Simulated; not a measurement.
# FeF6Cs2Na, r2SCANh: a self-consistent calculation at fixed positions

Program: an electronic-structure code (development build), plane waves with its own PAW datasets. The cell is a known structure type with other elements put in, at an estimated volume. It was generated, and needn't be a real material.

## Input

Lengths are in Å, energies in eV and positions fractional. Keys for the starting density, mixing and convergence are left out.

```yaml
crystal:
  lattice:
    - [0.0, 4.370171, 4.370171]
    - [4.370171, 0.0, 4.370171]
    - [4.370171, 4.370171, 0.0]
  atoms:
    - { symbol: Fe, position: [0.0, 0.0, 0.0] }
    - { symbol: F, position: [0.7843, 0.2157, 0.2157] }
    - { symbol: F, position: [0.2157, 0.7843, 0.2157] }
    - { symbol: F, position: [0.2157, 0.7843, 0.7843] }
    - { symbol: F, position: [0.7843, 0.2157, 0.7843] }
    - { symbol: F, position: [0.2157, 0.2157, 0.7843] }
    - { symbol: F, position: [0.7843, 0.7843, 0.2157] }
    - { symbol: Cs, position: [0.25, 0.25, 0.25] }
    - { symbol: Cs, position: [0.75, 0.75, 0.75] }
    - { symbol: Na, position: [0.5, 0.5, 0.5] }
kpoints:
  mp_grid: { grid: [2, 2, 2], shift: [0, 0, 0] }
magnetization:
  spin_polarized: false
scf:
  occupations: { method: fermi_dirac }
hamiltonian:
  pseudopotentials: { kind: paw }
  xc: r2scanh
basis:
  ecutwfc: 500
```

## Result

The hybrid ran on the mesh above. Its free energy and density were then corrected to a 4×4×4 mesh, by adding the change that an r2SCAN run showed between the two meshes.

- Free energy: -22212.2896 eV per cell, -2221.2290 eV per atom (its zero depends on the PAW datasets)
- Valence electrons: 85
- k-points at the start of the run: 3
- Spin: not polarised

Electrons near each atom are the smooth valence density's integral over a sphere (radii in Å: Fe 1.40, F 0.96, Cs 1.40, Na 1.40). The spheres may overlap, only waves up to 11 Å⁻¹ are summed, and the values aren't ionic charges.

| Atom | Electrons |
|---|---|
| Fe 1 | 16.75 |
| F 2 | 6.75 |
| F 3 | 6.75 |
| F 4 | 6.75 |
| F 5 | 6.75 |
| F 6 | 6.75 |
| F 7 | 6.75 |
| Cs 8 | 6.71 |
| Cs 9 | 6.71 |
| Na 10 | 8.18 |

Long-wave Fourier components of the smooth valence density, as the integral over the cell of the density times exp(-iG·r), in electrons:

| h k l | d, Å | Re | Im |
|---|---|---|---|
| 0 0 1 | 5.046 | 14.3 | 0.00 |
| 0 1 0 | 5.046 | 14.3 | 0.00 |
| 1 0 0 | 5.046 | 14.3 | 0.00 |
| 1 1 1 | 5.046 | 14.3 | 0.00 |
| 0 1 1 | 4.370 | 24.1 | 0.00 |
| 1 0 1 | 4.370 | 24.1 | 0.00 |
| 1 1 0 | 4.370 | 24.1 | 0.00 |
| 0 1 -1 | 3.090 | 15.2 | 0.00 |
| 1 0 -1 | 3.090 | 15.2 | 0.00 |
| 1 1 2 | 3.090 | 15.2 | 0.00 |
| 1 2 1 | 3.090 | 15.2 | 0.00 |
| 1 -1 0 | 3.090 | 15.2 | 0.00 |
| 2 1 1 | 3.090 | 15.2 | 0.00 |
| 0 1 2 | 2.635 | 2.28 | 0.00 |

This state isn't known to be the ground state. Spin polarisation was switched off, and a magnetic state may lie much lower.
